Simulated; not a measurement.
# RuTi, revPBE +U: a self-consistent calculation at fixed positions

Program: an electronic-structure code (development build), plane waves with its own PAW datasets. The cell is a known structure type with other elements put in, then strained and with its atoms displaced. It was generated, and needn't be a real material.

## Input

Lengths are in Å, energies in eV and positions fractional. Keys for the starting density, mixing and convergence are left out.

```yaml
crystal:
  lattice:
    - [2.9824, -0.000297, 0.001599]
    - [-0.000297, 2.984162, 0.000314]
    - [0.001793, 0.000352, 3.346844]
  atoms:
    - { symbol: Ru, position: [0.002201, 0.046019, 0.928065], spin: 2, spin_axis: [0.00054, 0.00011, 1.0] }
    - { symbol: Ti, position: [0.498673, 0.518021, 0.472753], spin: -1, spin_axis: [0.00054, 0.00011, 1.0] }
kpoints:
  mp_grid: { grid: [6, 6, 5], shift: [0.0, 0.5, 0.5] }
magnetization:
  noncollinear: true
  spin_orbit: false
scf:
  occupations: { method: fermi_dirac, width: 0.0117 }
hamiltonian:
  pseudopotentials: { kind: paw }
  xc: revpbe
  hubbard:
    projectors: all-electron-ortho-atomic
    sites:
      - { species: Ru, l: d, u_eff: 1.01 }
      - { species: Ti, l: d, u_eff: 6.73 }
basis:
  ecutwfc: 420
```

## Result

- Free energy: -8380.9569 eV per cell, -4190.4784 eV per atom (its zero depends on the PAW datasets)
- Energy extrapolated to zero smearing: -8380.9567 eV per cell
- Valence electrons: 28
- k-points at the start of the run: 180
- Spin: spinor wavefunctions
- Total spin moment of the cell: about (0.0, 0.0, -0.9) μB

Electrons near each atom are the smooth valence density's integral over a sphere (radii in Å: Ru 1.40, Ti 1.40). The spheres may overlap, only waves up to 11 Å⁻¹ are summed, and the values aren't ionic charges. The spin moments are the program's own, under a smooth weight round each atom that overlaps its neighbours', so an atom can show some of a neighbour's spin and they needn't add up to the total.

| Atom | Electrons | Spin moment (x, y, z), μB |
|---|---|---|
| Ru 1 | 15.41 | 0.00, 0.00, 0.63 |
| Ti 2 | 11.13 | 0.00, 0.00, -1.26 |

Eigenvalues of the Hubbard occupation matrices (spin and orbital together):

- Ru 1 4d: 0.59 0.63 0.65 0.72 0.77 0.78 0.81 0.91 0.91 0.92
- Ti 2 3d: 0.08 0.08 0.09 0.09 0.11 0.12 0.14 0.27 0.79 0.81

Long-wave Fourier components of the smooth valence density, as its integral over the cell times exp(-iG·r), in electrons:

| h k l | d, Å | Re | Im |
|---|---|---|---|
| 0 0 1 | 3.347 | 1.84 | 3.35 |
| 0 1 0 | 2.984 | 2.08 | -1.96 |
| 1 0 0 | 2.982 | 2.42 | -0.20 |
| 1 0 1 | 2.228 | 11.6 | 3.88 |
| 0 1 1 | 2.228 | 12.2 | 1.43 |
| 0 1 -1 | 2.227 | 10.3 | -6.17 |
| 1 0 -1 | 2.225 | 11.5 | -3.96 |
| 1 -1 0 | 2.110 | 11.2 | 2.34 |
| 1 1 0 | 2.109 | 11.2 | -2.42 |
| 1 -1 1 | 1.785 | -0.50 | 1.90 |
| 1 1 1 | 1.785 | 0.42 | 0.40 |
| 1 -1 -1 | 1.784 | 0.44 | -0.61 |
| 1 1 -1 | 1.784 | -0.63 | -2.05 |
| 0 0 2 | 1.673 | 5.89 | 4.39 |

This state isn't known to be the ground state.
